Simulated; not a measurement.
# Si4Pu4, PBE: a self-consistent calculation at fixed positions

Program: an electronic-structure code (development build), plane waves with its own PAW datasets. The cell matches entry 1537742 of the Crystallography Open Database, at 1.000 times its volume per atom.

## Input

Lengths are in Å, energies in eV and positions fractional. Keys for the starting density, mixing and convergence are left out.

```yaml
crystal:
  lattice:
    - [7.9335204, 0.0, 0.0]
    - [0.0, 3.84725236, 0.0]
    - [0.0, 0.0, 5.72737569]
  atoms:
    - { symbol: Si, position: [0.028, 0.25, 0.611], spin: 0.0 }
    - { symbol: Si, position: [0.472, 0.75, 0.111], spin: 0.0 }
    - { symbol: Si, position: [0.528, 0.25, 0.889], spin: 0.0 }
    - { symbol: Si, position: [0.972, 0.75, 0.389], spin: 0.0 }
    - { symbol: Pu, position: [0.18, 0.25, 0.125], spin: 5.0 }
    - { symbol: Pu, position: [0.32, 0.75, 0.625], spin: -5.0 }
    - { symbol: Pu, position: [0.68, 0.25, 0.375], spin: 5.0 }
    - { symbol: Pu, position: [0.82, 0.75, 0.875], spin: -5.0 }
kpoints:
  mp_grid: { grid: [3, 5, 3], shift: [0.5, 0.0, 0.0] }
magnetization:
  spin_polarized: true
scf:
  occupations: { method: gaussian, width: 0.0476 }
hamiltonian:
  pseudopotentials: { kind: paw }
  xc: pbe
basis:
  ecutwfc: 420
```

## Result

- Free energy: -62834.0291 eV per cell, -7854.2536 eV per atom (its zero depends on the PAW datasets)
- Energy extrapolated to zero smearing: -62834.0134 eV per cell
- Valence electrons: 80
- k-points at the start of the run: 12
- Spin: collinear
- Total spin moment of the cell: about -23.5 μB

Electrons near each atom are the smooth valence density's integral over a sphere (radii in Å: Si 1.40, Pu 1.40). The spheres may overlap, only waves up to 11 Å⁻¹ are summed, and the values aren't ionic charges. The spin moments are the program's own, from other spheres that don't overlap.

| Atom | Electrons | Spin moment, μB |
|---|---|---|
| Si 1 | 3.65 | 0.04 |
| Si 2 | 3.65 | 0.04 |
| Si 3 | 3.65 | 0.04 |
| Si 4 | 3.65 | 0.04 |
| Pu 5 | 13.32 | -5.01 |
| Pu 6 | 13.32 | -5.01 |
| Pu 7 | 13.32 | -5.01 |
| Pu 8 | 13.32 | -5.01 |

Long-wave Fourier components of the smooth valence density, as the integral over the cell of the density times exp(-iG·r), in electrons:

| h k l | d, Å | Re | Im |
|---|---|---|---|
| 1 0 1 | 4.644 | 6.24 | 0.00 |
| 1 0 -1 | 4.644 | 6.24 | 0.00 |
| 2 0 0 | 3.967 | -18.2 | 0.00 |
| 2 0 1 | 3.261 | -17.0 | 0.00 |
| 2 0 -1 | 3.261 | 17.0 | 0.00 |
| 0 1 1 | 3.194 | -19.2 | 0.00 |
| 0 1 -1 | 3.194 | 19.2 | 0.00 |
| 1 1 1 | 2.963 | -18.2 | 0.00 |
| 1 1 -1 | 2.963 | -18.2 | 0.00 |
| 1 -1 1 | 2.963 | 18.2 | 0.00 |
| 1 -1 -1 | 2.963 | 18.2 | 0.00 |
| 0 0 2 | 2.864 | 0.48 | 0.00 |
| 2 1 0 | 2.762 | -21.6 | 0.00 |
| 2 -1 0 | 2.762 | 21.6 | 0.00 |

This state isn't known to be the ground state. An open f shell has many self-consistent states, and a run often ends in a higher one.
